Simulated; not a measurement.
# SbSc, r2SCAN: a self-consistent calculation at fixed positions

Program: an electronic-structure code (development build), plane waves with its own PAW datasets. The cell is a crystal's, with a point defect. It was generated, and needn't be a real material.

## Input

Lengths are in Å, energies in eV and positions fractional. Keys for the starting density, mixing and convergence are left out.

```yaml
crystal:
  lattice:
    - [-0.010617, 2.831903, 2.807471]
    - [2.837055, -0.005722, 2.802576]
    - [2.828469, 2.818423, 0.002863]
  atoms:
    - { symbol: Sb, position: [0.515437, 0.501475, 0.455858] }
    - { symbol: Sc, position: [0.00221, 0.99782, 0.986087] }
kpoints:
  mp_grid: { grid: [6, 6, 6], shift: [0.5, 0.0, 0.0] }
magnetization:
  spin_polarized: false
scf:
  occupations: { method: fermi_dirac, width: 0.1441 }
  lower_state_search: "off"
hamiltonian:
  pseudopotentials: { kind: paw }
  xc: r2scan
basis:
  ecutwfc: 500
```

## Result

- Free energy: -8641.7590 eV per cell, -4320.8795 eV per atom (its zero depends on the PAW datasets)
- Energy extrapolated to zero smearing: -8641.7462 eV per cell
- Valence electrons: 26
- k-points at the start of the run: 108
- Spin: not polarised

Electrons near each atom are the smooth valence density's integral over a sphere (radii in Å: Sb 1.40, Sc 1.40). The spheres may overlap, only waves up to 11 Å⁻¹ are summed, and the values aren't ionic charges.

| Atom | Electrons |
|---|---|
| Sb 1 | 13.47 |
| Sc 2 | 9.64 |

Long-wave Fourier components of the smooth valence density, as the integral over the cell of the density times exp(-iG·r), in electrons:

| h k l | d, Å | Re | Im |
|---|---|---|---|
| 1 0 0 | 3.271 | -2.80 | 0.84 |
| 0 1 0 | 3.263 | -2.84 | 0.18 |
| 1 1 1 | 3.255 | -2.72 | -1.05 |
| 0 0 1 | 3.250 | -2.49 | -2.04 |
| 0 1 1 | 2.838 | 14.2 | 2.86 |
| 1 0 1 | 2.828 | 14.3 | 1.96 |
| 1 1 0 | 2.804 | 14.3 | -0.89 |
| 1 -1 0 | 2.010 | 9.92 | -0.62 |
| 1 1 2 | 1.996 | 9.23 | 3.22 |
| 1 0 -1 | 1.995 | 9.42 | -2.53 |
| 1 2 1 | 1.994 | 9.74 | 1.34 |
| 2 1 1 | 1.994 | 9.81 | 0.72 |
| 0 1 -1 | 1.988 | 9.56 | -1.93 |
| 1 -1 -1 | 1.713 | -1.21 | 1.31 |

This state isn't known to be the ground state.
